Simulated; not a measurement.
# Ag2Au2Te4, PBE: a self-consistent calculation at fixed positions

Program: an electronic-structure code (development build), plane waves with its own PAW datasets. The cell is a crystal's, with a point defect. It was generated, and needn't be a real material.

## Input

Lengths are in Å, energies in eV and positions fractional. Keys for the starting density, mixing and convergence are left out.

```yaml
crystal:
  lattice:
    - [5.155611, -0.003465, 0.081885]
    - [-0.002988, 4.46849, -0.083671]
    - [0.124071, -0.140819, 7.91996]
  atoms:
    - { symbol: Ag, position: [0.998533, 0.024184, 0.0071] }
    - { symbol: Au, position: [0.003744, 0.041872, 0.506498] }
    - { symbol: Au, position: [0.493578, 0.526427, 0.982103] }
    - { symbol: Ag, position: [0.499378, 0.511356, 0.513924] }
    - { symbol: Te, position: [0.624427, 0.986685, 0.230206] }
    - { symbol: Te, position: [0.391334, 0.998499, 0.735594] }
    - { symbol: Te, position: [0.110539, 0.505577, 0.264027] }
    - { symbol: Te, position: [0.884281, 0.501853, 0.753542] }
kpoints:
  mp_grid: { grid: [4, 4, 3], shift: [0.0, 0.0, 0.5] }
magnetization:
  spin_polarized: false
scf:
  occupations: { method: fermi_dirac, width: 0.0287 }
  lower_state_search: "off"
hamiltonian:
  pseudopotentials: { kind: paw }
  xc: pbe
basis:
  ecutwfc: 420
```

## Result

- Free energy: -69397.6143 eV per cell, -8674.7018 eV per atom (its zero depends on the PAW datasets)
- Energy extrapolated to zero smearing: -69397.6117 eV per cell
- Valence electrons: 140
- k-points at the start of the run: 26
- Spin: not polarised

Electrons near each atom are the smooth valence density's integral over a sphere (radii in Å: Ag 1.40, Au 1.40, Te 1.40). The spheres may overlap, only waves up to 11 Å⁻¹ are summed, and the values aren't ionic charges.

| Atom | Electrons |
|---|---|
| Ag 1 | 18.07 |
| Au 2 | 17.81 |
| Au 3 | 17.82 |
| Ag 4 | 18.04 |
| Te 5 | 14.05 |
| Te 6 | 14.08 |
| Te 7 | 14.02 |
| Te 8 | 14.09 |

Long-wave Fourier components of the smooth valence density, as the integral over the cell of the density times exp(-iG·r), in electrons:

| h k l | d, Å | Re | Im |
|---|---|---|---|
| 0 0 1 | 7.913 | -0.51 | 3.54 |
| 1 0 0 | 5.154 | 0.39 | 0.36 |
| 0 1 0 | 4.466 | -0.48 | -0.97 |
| 1 0 1 | 4.382 | 0.64 | -1.57 |
| 1 0 -1 | 4.258 | -0.10 | 6.65 |
| 0 0 2 | 3.957 | 12.4 | -4.26 |
| 0 1 -1 | 3.952 | 2.02 | 5.73 |
| 0 1 1 | 3.830 | 3.62 | -0.14 |
| 1 -1 0 | 3.376 | 21.8 | 9.69 |
| 1 1 0 | 3.374 | 21.0 | -7.97 |
| 1 0 2 | 3.187 | 1.51 | 0.46 |
| 1 -1 1 | 3.161 | 25.9 | 3.04 |
| 1 1 -1 | 3.112 | -24.8 | -0.64 |
| 1 1 1 | 3.096 | 25.7 | 3.76 |

This state isn't known to be the ground state.
